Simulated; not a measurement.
# K2F8Br2, a composed functional: a self-consistent calculation at fixed positions

Program: an electronic-structure code (development build), plane waves with its own PAW datasets. The cell matches entry 1524295 of the Crystallography Open Database, at 0.992 times its volume per atom.

## Input

Lengths are in Å, energies in eV and positions fractional. Keys for the starting density, mixing and convergence are left out.

```yaml
crystal:
  lattice:
    - [0.0, 6.15271, 0.0]
    - [6.15271, 0.0, 0.0]
    - [3.076355, 3.076355, -5.534447]
  atoms:
    - { symbol: K, position: [0.25, 0.25, 0.5] }
    - { symbol: K, position: [0.75, 0.75, 0.5] }
    - { symbol: F, position: [0.773, 0.273, 0.758] }
    - { symbol: F, position: [0.273, 0.469, 0.758] }
    - { symbol: F, position: [0.469, 0.969, 0.758] }
    - { symbol: F, position: [0.969, 0.773, 0.758] }
    - { symbol: F, position: [0.727, 0.531, 0.242] }
    - { symbol: F, position: [0.227, 0.727, 0.242] }
    - { symbol: F, position: [0.031, 0.227, 0.242] }
    - { symbol: F, position: [0.531, 0.031, 0.242] }
    - { symbol: Br, position: [0.5, 0.0, 0.0] }
    - { symbol: Br, position: [0.0, 0.5, 0.0] }
kpoints:
  mp_grid: { grid: [4, 4, 3], shift: [0.5, 0.5, 0.0] }
magnetization:
  spin_polarized: false
scf:
  occupations: { method: gaussian, width: 0.1078 }
  lower_state_search: "off"
hamiltonian:
  pseudopotentials: { kind: paw }
  xc: { exchange: { rpbe: 0.22, pbe: 0.78 }, correlation: lyp }
basis:
  ecutwfc: 420
```

## Result

- Free energy: -15124.8320 eV per cell, -1260.4027 eV per atom (its zero depends on the PAW datasets)
- Energy extrapolated to zero smearing: -15124.8320 eV per cell
- Valence electrons: 88
- k-points at the start of the run: 16
- Spin: not polarised

Electrons near each atom are the smooth valence density's integral over a sphere (radii in Å: K 1.40, F 0.96, Br 1.40). The spheres may overlap, only waves up to 11 Å⁻¹ are summed, and the values aren't ionic charges.

| Atom | Electrons |
|---|---|
| K 1 | 7.83 |
| K 2 | 7.83 |
| F 3 | 6.69 |
| F 4 | 6.69 |
| F 5 | 6.69 |
| F 6 | 6.69 |
| F 7 | 6.69 |
| F 8 | 6.69 |
| F 9 | 6.69 |
| F 10 | 6.69 |
| Br 11 | 6.75 |
| Br 12 | 6.75 |

Long-wave Fourier components of the smooth valence density, as its integral over the cell times exp(-iG·r), in electrons:

| h k l | d, Å | Re | Im |
|---|---|---|---|
| 0 0 1 | 5.534 | -1.85 | 0.00 |
| 1 1 1 | 4.351 | -12.0 | 0.00 |
| 1 -1 0 | 4.351 | -12.0 | 0.00 |
| 1 1 0 | 3.420 | -18.3 | 0.00 |
| 1 1 2 | 3.420 | -18.3 | 0.00 |
| 1 -1 1 | 3.420 | -18.3 | 0.00 |
| 1 -1 -1 | 3.420 | -18.3 | 0.00 |
| 0 2 1 | 3.076 | 0.80 | 0.00 |
| 2 0 1 | 3.076 | 0.80 | 0.00 |
| 0 0 2 | 2.767 | -27.5 | 0.00 |
| 0 2 0 | 2.689 | -5.92 | 0.00 |
| 0 2 2 | 2.689 | -5.92 | 0.00 |
| 2 0 0 | 2.689 | -5.92 | 0.00 |
| 2 0 2 | 2.689 | -5.92 | 0.00 |

This state isn't known to be the ground state.
